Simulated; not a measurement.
# Ni2Bi4, a composed functional: a self-consistent calculation at fixed positions

Program: an electronic-structure code (development build), plane waves with its own PAW datasets. The cell is strained, with displaced atoms. It was generated, and needn't be a real material.

## Input

Lengths are in Å, energies in eV and positions fractional. Keys for the starting density, mixing and convergence are left out.

```yaml
crystal:
  lattice:
    - [0.000373, 4.251279, -0.03398]
    - [6.528021, -2.125049, 0.00382]
    - [1.082351, 0.0456, -5.614778]
  atoms:
    - { symbol: Ni, position: [0.230145, 0.47278, 0.665037], spin: 2.0 }
    - { symbol: Ni, position: [0.793313, 0.53713, 0.331572], spin: 2.0 }
    - { symbol: Bi, position: [0.43104, 0.793417, 0.296806] }
    - { symbol: Bi, position: [0.513127, 0.167247, 0.663313] }
    - { symbol: Bi, position: [0.16947, 0.31186, 0.194184] }
    - { symbol: Bi, position: [0.821131, 0.682586, 0.834814] }
kpoints:
  mp_grid: { grid: [3, 2, 2], shift: [0, 0, 0] }
magnetization:
  spin_polarized: true
scf:
  occupations: { method: fermi_dirac }
hamiltonian:
  pseudopotentials: { kind: paw }
  xc:
    exchange: pbe
    correlation: pbe
    exx: { coeff: 0.18, omega: 0.26 }
basis:
  ecutwfc: 420
```

## Result

The hybrid ran on the mesh above. Its free energy and density were then corrected to a 5×3×3 mesh, by adding the change that a PBE run showed between the two meshes.

- Free energy: -61273.2903 eV per cell, -10212.2150 eV per atom (its zero depends on the PAW datasets)
- Valence electrons: 96
- k-points at the start of the run: 8
- Spin: collinear, with every site's spin moment under 0.01 μB

Electrons near each atom are the smooth valence density's integral over a sphere (radii in Å: Ni 1.38, Bi 1.40). The spheres may overlap, only waves up to 11 Å⁻¹ are summed, and the values aren't ionic charges.

| Atom | Electrons |
|---|---|
| Ni 1 | 17.52 |
| Ni 2 | 17.63 |
| Bi 3 | 12.84 |
| Bi 4 | 12.76 |
| Bi 5 | 12.76 |
| Bi 6 | 12.73 |

Long-wave Fourier components of the smooth valence density, as its integral over the cell times exp(-iG·r), in electrons:

| h k l | d, Å | Re | Im |
|---|---|---|---|
| 0 1 0 | 6.408 | -33.3 | 2.08 |
| 0 0 1 | 5.612 | -16.0 | -2.35 |
| 0 1 1 | 4.690 | 13.8 | 4.98 |
| 1 -1 0 | 4.038 | 0.65 | -0.49 |
| 1 0 0 | 4.031 | -4.03 | -3.59 |
| 0 1 -1 | 3.871 | 2.73 | 1.05 |
| 1 0 1 | 3.398 | 13.6 | 0.14 |
| 1 -1 -1 | 3.350 | 9.04 | -1.50 |
| 1 -1 1 | 3.210 | 7.90 | 2.39 |
| 0 2 0 | 3.204 | 2.84 | -4.91 |
| 1 0 -1 | 3.163 | 0.41 | 4.78 |
| 0 2 1 | 3.044 | -2.25 | 6.29 |
| 1 -2 0 | 3.018 | -13.0 | -0.39 |
| 1 1 0 | 3.009 | -28.4 | -0.26 |

This state isn't known to be the ground state.
